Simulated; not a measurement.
# RhHo, PBE: a self-consistent calculation at fixed positions

Program: an electronic-structure code (development build), plane waves with its own PAW datasets. The cell matches entry 1523385 of the Crystallography Open Database, at 1.011 times its volume per atom.

## Input

Lengths are in Å, energies in eV and positions fractional. Keys for the starting density, mixing and convergence are left out.

```yaml
crystal:
  lattice:
    - [3.38908421, 0.0, 0.0]
    - [0.0, 3.38908421, 0.0]
    - [0.0, 0.0, 3.38908421]
  atoms:
    - { symbol: Rh, position: [0.5, 0.5, 0.5], spin: 1.0 }
    - { symbol: Ho, position: [0.0, 0.0, 0.0], spin: -4.0 }
kpoints:
  mp_grid: { grid: [5, 5, 5], shift: [0.5, 0.5, 0.5] }
magnetization:
  spin_polarized: true
scf:
  occupations: { method: fermi_dirac }
hamiltonian:
  pseudopotentials: { kind: paw }
  xc: pbe
basis:
  ecutwfc: 420
```

## Result

- Free energy: -17723.5248 eV per cell, -8861.7624 eV per atom (its zero depends on the PAW datasets)
- Energy extrapolated to zero smearing: -17723.4576 eV per cell
- Valence electrons: 38
- k-points at the start of the run: 63 (the crystal's symmetry wasn't imposed)
- Spin: collinear
- Total spin moment of the cell: about -3.7 μB

Electrons near each atom are the smooth valence density's integral over a sphere (radii in Å: Rh 1.40, Ho 1.40). The spheres may overlap, only waves up to 11 Å⁻¹ are summed, and the values aren't ionic charges. The spin moments are the program's own, from other spheres that don't overlap.

| Atom | Electrons | Spin moment, μB |
|---|---|---|
| Rh 1 | 16.23 | 0.00 |
| Ho 2 | 19.04 | -3.69 |

Long-wave Fourier components of the smooth valence density, as its integral over the cell times exp(-iG·r), in electrons:

| h k l | d, Å | Re | Im |
|---|---|---|---|
| 0 0 1 | 3.389 | 2.79 | 0.00 |
| 0 1 0 | 3.389 | 2.79 | 0.00 |
| 1 0 0 | 3.389 | 2.79 | 0.00 |
| 0 1 1 | 2.396 | 19.8 | 0.00 |
| 0 1 -1 | 2.396 | 19.8 | 0.00 |
| 1 0 1 | 2.396 | 19.8 | 0.00 |
| 1 0 -1 | 2.396 | 19.8 | 0.00 |
| 1 1 0 | 2.396 | 19.8 | 0.00 |
| 1 -1 0 | 2.396 | 19.8 | 0.00 |
| 1 1 1 | 1.957 | 2.70 | 0.00 |
| 1 1 -1 | 1.957 | 2.70 | 0.00 |
| 1 -1 1 | 1.957 | 2.70 | 0.00 |
| 1 -1 -1 | 1.957 | 2.70 | 0.00 |
| 0 0 2 | 1.694 | 12.3 | 0.00 |

This state isn't known to be the ground state. An open f shell has many self-consistent states, and a run often ends in a higher one.
